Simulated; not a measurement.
# VOYb3, PBE +U: a self-consistent calculation at fixed positions

Program: an electronic-structure code (development build), plane waves with its own PAW datasets. The cell is a known structure type with other elements put in, at an estimated volume. It was generated, and needn't be a real material.

## Input

Lengths are in Å, energies in eV and positions fractional. Keys for the starting density, mixing and convergence are left out.

```yaml
crystal:
  lattice:
    - [4.69379, 0.0, 0.0]
    - [0.0, 4.69379, 0.0]
    - [0.0, 0.0, 4.69379]
  atoms:
    - { symbol: V, position: [0.0, 0.0, 0.0], spin: 2.0 }
    - { symbol: O, position: [0.5, 0.5, 0.5] }
    - { symbol: Yb, position: [0.0, 0.5, 0.5], spin: -1.0 }
    - { symbol: Yb, position: [0.5, 0.0, 0.5], spin: 1.0 }
    - { symbol: Yb, position: [0.5, 0.5, 0.0], spin: -1.0 }
kpoints:
  mp_grid: { grid: [4, 4, 4], shift: [0.0, 0.0, 0.0] }
magnetization:
  spin_polarized: true
  magnetic_field: -71.14
scf:
  occupations: { method: fermi_dirac }
hamiltonian:
  pseudopotentials: { kind: paw }
  xc: pbe
  hubbard:
    projectors: all-electron-ortho-atomic
    sites:
      - { species: V, l: d, u_eff: 5.43 }
      - { species: Yb, l: f, u_eff: 2.66 }
      - { species: O, l: p, u_eff: 2.01 }
basis:
  ecutwfc: 420
```

## Result

- Free energy: -44862.1691 eV per cell, -8972.4338 eV per atom (its zero depends on the PAW datasets)
- Energy extrapolated to zero smearing: -44862.0984 eV per cell
- Valence electrons: 91
- k-points at the start of the run: 18
- Spin: collinear
- Total spin moment of the cell: about -4.2 μB

Electrons near each atom are the smooth valence density's integral over a sphere (radii in Å: V 1.40, O 0.95, Yb 1.40). The spheres may overlap, only waves up to 11 Å⁻¹ are summed, and the values aren't ionic charges. The spin moments are the program's own, from other spheres that don't overlap.

| Atom | Electrons | Spin moment, μB |
|---|---|---|
| V 1 | 11.87 | -3.39 |
| O 2 | 5.76 | -0.02 |
| Yb 3 | 22.23 | -0.04 |
| Yb 4 | 22.23 | -0.04 |
| Yb 5 | 22.23 | -0.04 |

Long-wave Fourier components of the smooth valence density, as its integral over the cell times exp(-iG·r), in electrons:

| h k l | d, Å | Re | Im |
|---|---|---|---|
| 0 0 1 | 4.694 | -14.8 | 0.00 |
| 0 1 0 | 4.694 | -14.7 | 0.00 |
| 1 0 0 | 4.694 | -14.8 | 0.00 |
| 0 1 1 | 3.319 | -3.72 | 0.00 |
| 0 1 -1 | 3.319 | -3.72 | 0.00 |
| 1 0 1 | 3.319 | -3.75 | 0.00 |
| 1 0 -1 | 3.319 | -3.75 | 0.00 |
| 1 1 0 | 3.319 | -3.72 | 0.00 |
| 1 -1 0 | 3.319 | -3.72 | 0.00 |
| 1 1 1 | 2.710 | 49.9 | 0.00 |
| 1 1 -1 | 2.710 | 49.9 | 0.00 |
| 1 -1 1 | 2.710 | 49.9 | 0.00 |
| 1 -1 -1 | 2.710 | 49.9 | 0.00 |
| 0 0 2 | 2.347 | 52.4 | 0.00 |

This state isn't known to be the ground state.
